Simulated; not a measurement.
# Cr4Sn8, r2SCAN: a self-consistent calculation at fixed positions

Program: an electronic-structure code (development build), plane waves with its own PAW datasets. The cell is a slab in vacuum. It was generated, and needn't be a real material.

## Input

Lengths are in Å, energies in eV and positions fractional. Keys for the starting density, mixing and convergence are left out.

```yaml
crystal:
  lattice:
    - [5.565374, 0.0, 0.0]
    - [-1.382725, -9.480312, 0.0]
    - [0.0, 0.0, 20.81793567]
  atoms:
    - { symbol: Cr, position: [0.245871, 0.65286, 0.51663549] }
    - { symbol: Cr, position: [0.444764, 0.124628, 0.57280109] }
    - { symbol: Cr, position: [0.492585, 0.724965, 0.40830177] }
    - { symbol: Cr, position: [0.933629, 0.105142, 0.57743548] }
    - { symbol: Sn, position: [0.130815, 0.097536, 0.44902381] }
    - { symbol: Sn, position: [0.040919, 0.782413, 0.43239285] }
    - { symbol: Sn, position: [0.664348, 0.281999, 0.48926447] }
    - { symbol: Sn, position: [0.758427, 0.548192, 0.51570976] }
    - { symbol: Sn, position: [0.615216, 0.931949, 0.52637823] }
    - { symbol: Sn, position: [0.057146, 0.844114, 0.59169823] }
    - { symbol: Sn, position: [0.212904, 0.486695, 0.43841459] }
    - { symbol: Sn, position: [0.19579, 0.380827, 0.57431352] }
kpoints:
  mp_grid: { grid: [3, 2, 1], shift: [0.0, 0.5, 0.0] }
magnetization:
  spin_polarized: false
scf:
  occupations: { method: fermi_dirac }
  lower_state_search: "off"
hamiltonian:
  pseudopotentials: { kind: paw }
  xc: r2scan
efield:
  axis: 3
  dipole_correction: true
basis:
  ecutwfc: 500
```

## Result

- Free energy: -61824.1038 eV per cell, -5152.0087 eV per atom (its zero depends on the PAW datasets)
- Energy extrapolated to zero smearing: -61823.8867 eV per cell
- Valence electrons: 168
- k-points at the start of the run: 3
- Spin: not polarised

Electrons near each atom are the smooth valence density's integral over a sphere (radii in Å: Cr 1.40, Sn 1.40). The spheres may overlap, only waves up to 11 Å⁻¹ are summed, and the values aren't ionic charges.

| Atom | Electrons |
|---|---|
| Cr 1 | 13.59 |
| Cr 2 | 13.28 |
| Cr 3 | 12.98 |
| Cr 4 | 13.20 |
| Sn 5 | 12.09 |
| Sn 6 | 12.33 |
| Sn 7 | 12.36 |
| Sn 8 | 12.29 |
| Sn 9 | 12.39 |
| Sn 10 | 12.19 |
| Sn 11 | 12.46 |
| Sn 12 | 12.17 |

Long-wave Fourier components of the smooth valence density, as its integral over the cell times exp(-iG·r), in electrons:

| h k l | d, Å | Re | Im |
|---|---|---|---|
| 0 0 1 | 20.818 | -154 | 7.71 |
| 0 0 2 | 10.409 | 115 | -13.0 |
| 0 1 0 | 9.480 | 5.07 | 9.10 |
| 0 1 1 | 8.628 | 9.06 | 3.13 |
| 0 1 -1 | 8.628 | -15.4 | -17.7 |
| 0 1 2 | 7.009 | -22.2 | -14.6 |
| 0 1 -2 | 7.009 | 18.7 | 20.1 |
| 0 0 3 | 6.939 | -65.0 | 14.7 |
| 0 1 3 | 5.599 | 30.1 | 20.9 |
| 0 1 -3 | 5.599 | -14.0 | -16.7 |
| 1 0 0 | 5.507 | 10.5 | -20.7 |
| 1 0 1 | 5.324 | -10.8 | 22.5 |
| 1 0 -1 | 5.324 | -6.16 | 12.1 |
| 0 0 4 | 5.205 | 17.2 | -12.9 |

This state isn't known to be the ground state.
